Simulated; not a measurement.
# Ge2Mg4, a composed functional: a self-consistent calculation at fixed positions

Program: an electronic-structure code (development build), plane waves with its own PAW datasets. The cell is a crystal's, with a point defect. It was generated, and needn't be a real material.

## Input

Lengths are in Å, energies in eV and positions fractional. Keys for the starting density, mixing and convergence are left out.

```yaml
crystal:
  lattice:
    - [-3.211704, 6.411452, 3.215703]
    - [3.211846, 0.005544, 3.204756]
    - [3.217112, 3.208291, 0.000278]
  atoms:
    - { symbol: Ge, position: [0.002305, 0.049594, 0.001079] }
    - { symbol: Mg, position: [0.475138, 0.479906, 0.062744] }
    - { symbol: Mg, position: [0.151107, 0.408164, 0.231761] }
    - { symbol: Mg, position: [0.632895, 0.879181, 0.27237] }
    - { symbol: Mg, position: [0.372706, 0.089096, 0.746513] }
    - { symbol: Ge, position: [0.874329, 0.649006, 0.728056] }
kpoints:
  mp_grid: { grid: [2, 3, 3], shift: [0, 0, 0] }
magnetization:
  spin_polarized: false
scf:
  occupations: { method: fermi_dirac }
hamiltonian:
  pseudopotentials: { kind: paw }
  xc:
    exchange: pbe
    correlation: pbe
    exx: { coeff: 0.433, omega: 0.215 }
basis:
  ecutwfc: 420
```

## Result

The hybrid ran on the mesh above. Its free energy and density were then corrected to a 3×5×5 mesh, by adding the change that a PBE run showed between the two meshes.

- Free energy: -16287.8694 eV per cell, -2714.6449 eV per atom (its zero depends on the PAW datasets)
- Valence electrons: 68
- k-points at the start of the run: 10
- Spin: not polarised

Electrons near each atom are the smooth valence density's integral over a sphere (radii in Å: Ge 1.40, Mg 1.40). The spheres may overlap, only waves up to 11 Å⁻¹ are summed, and the values aren't ionic charges.

| Atom | Electrons |
|---|---|
| Ge 1 | 12.89 |
| Mg 2 | 9.21 |
| Mg 3 | 8.96 |
| Mg 4 | 8.89 |
| Mg 5 | 9.02 |
| Ge 6 | 12.65 |

Long-wave Fourier components of the smooth valence density, as its integral over the cell times exp(-iG·r), in electrons:

| h k l | d, Å | Re | Im |
|---|---|---|---|
| 1 0 0 | 7.415 | 5.73 | 0.29 |
| 0 1 1 | 3.876 | -1.45 | -2.57 |
| 1 0 1 | 3.868 | 1.02 | 1.98 |
| 0 1 0 | 3.865 | 1.94 | 1.40 |
| 1 1 1 | 3.708 | 23.4 | -7.63 |
| 2 0 0 | 3.708 | 14.5 | 5.62 |
| 0 0 1 | 3.707 | 16.1 | 0.02 |
| 1 -1 0 | 3.699 | 17.9 | 0.66 |
| 1 -1 -1 | 3.214 | -15.3 | 7.24 |
| 1 1 0 | 3.207 | -14.4 | 1.74 |
| 2 0 1 | 3.206 | -13.9 | 0.47 |
| 1 0 -1 | 2.949 | 6.19 | -8.38 |
| 2 1 1 | 2.945 | 2.94 | -7.96 |
| 2 -1 0 | 2.942 | 6.43 | 1.33 |

This state isn't known to be the ground state.
